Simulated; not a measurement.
# H2Hf, Hartree-Fock: a self-consistent calculation at fixed positions

Program: an electronic-structure code (development build), plane waves with its own PAW datasets. The cell is strained, with displaced atoms. It was generated, and needn't be a real material.

## Input

Lengths are in Å, energies in eV and positions fractional. Keys for the starting density, mixing and convergence are left out.

```yaml
crystal:
  lattice:
    - [-1.653788, 1.636065, 2.093948]
    - [1.667111, -1.667052, 2.129287]
    - [1.68207, 1.695335, -2.118661]
  atoms:
    - { symbol: H, position: [0.78454, 0.290264, 0.54211] }
    - { symbol: H, position: [0.266126, 0.781473, 0.506628] }
    - { symbol: Hf, position: [0.976928, 0.03667, 0.039912] }
kpoints:
  mp_grid: { grid: [4, 4, 5], shift: [0, 0, 0] }
magnetization:
  spin_polarized: false
scf:
  occupations: { method: methfessel_paxton, width: 0.0508 }
hamiltonian:
  pseudopotentials: { kind: paw }
  xc: hf
basis:
  ecutwfc: 420
```

## Result

The hybrid ran on the mesh above. Its free energy and density were then corrected to a 7×7×7 mesh, by adding the change that a PBE run showed between the two meshes.

- Free energy: -15627.6731 eV per cell, -5209.2244 eV per atom (its zero depends on the PAW datasets)
- Valence electrons: 28
- k-points at the start of the run: 42
- Spin: not polarised

Electrons near each atom are the smooth valence density's integral over a sphere (radii in Å: H 0.66, Hf 1.40). The spheres may overlap, only waves up to 11 Å⁻¹ are summed, and the values aren't ionic charges.

| Atom | Electrons |
|---|---|
| H 1 | 0.84 |
| H 2 | 0.84 |
| Hf 3 | 24.24 |

Long-wave Fourier components of the smooth valence density, as its integral over the cell times exp(-iG·r), in electrons:

| h k l | d, Å | Re | Im |
|---|---|---|---|
| 0 1 -1 | 2.634 | 15.6 | 0.31 |
| 0 1 0 | 2.632 | 15.2 | -3.61 |
| 1 0 -1 | 2.616 | 14.5 | 6.05 |
| 1 0 0 | 2.596 | 15.4 | 2.24 |
| 0 0 1 | 2.382 | 12.9 | -3.42 |
| 1 -1 0 | 2.342 | 12.1 | 5.16 |
| 1 1 -1 | 2.111 | 11.7 | 2.39 |
| 1 -1 -1 | 1.674 | 8.43 | 5.66 |
| 1 -1 1 | 1.665 | 10.0 | 1.08 |
| 1 1 -2 | 1.585 | 8.67 | 3.45 |
| 0 2 -1 | 1.580 | 9.15 | -2.00 |
| 1 1 0 | 1.575 | 9.24 | -1.00 |
| 2 0 -1 | 1.557 | 7.91 | 4.21 |
| 0 1 -2 | 1.419 | 6.80 | 1.87 |

This state isn't known to be the ground state.
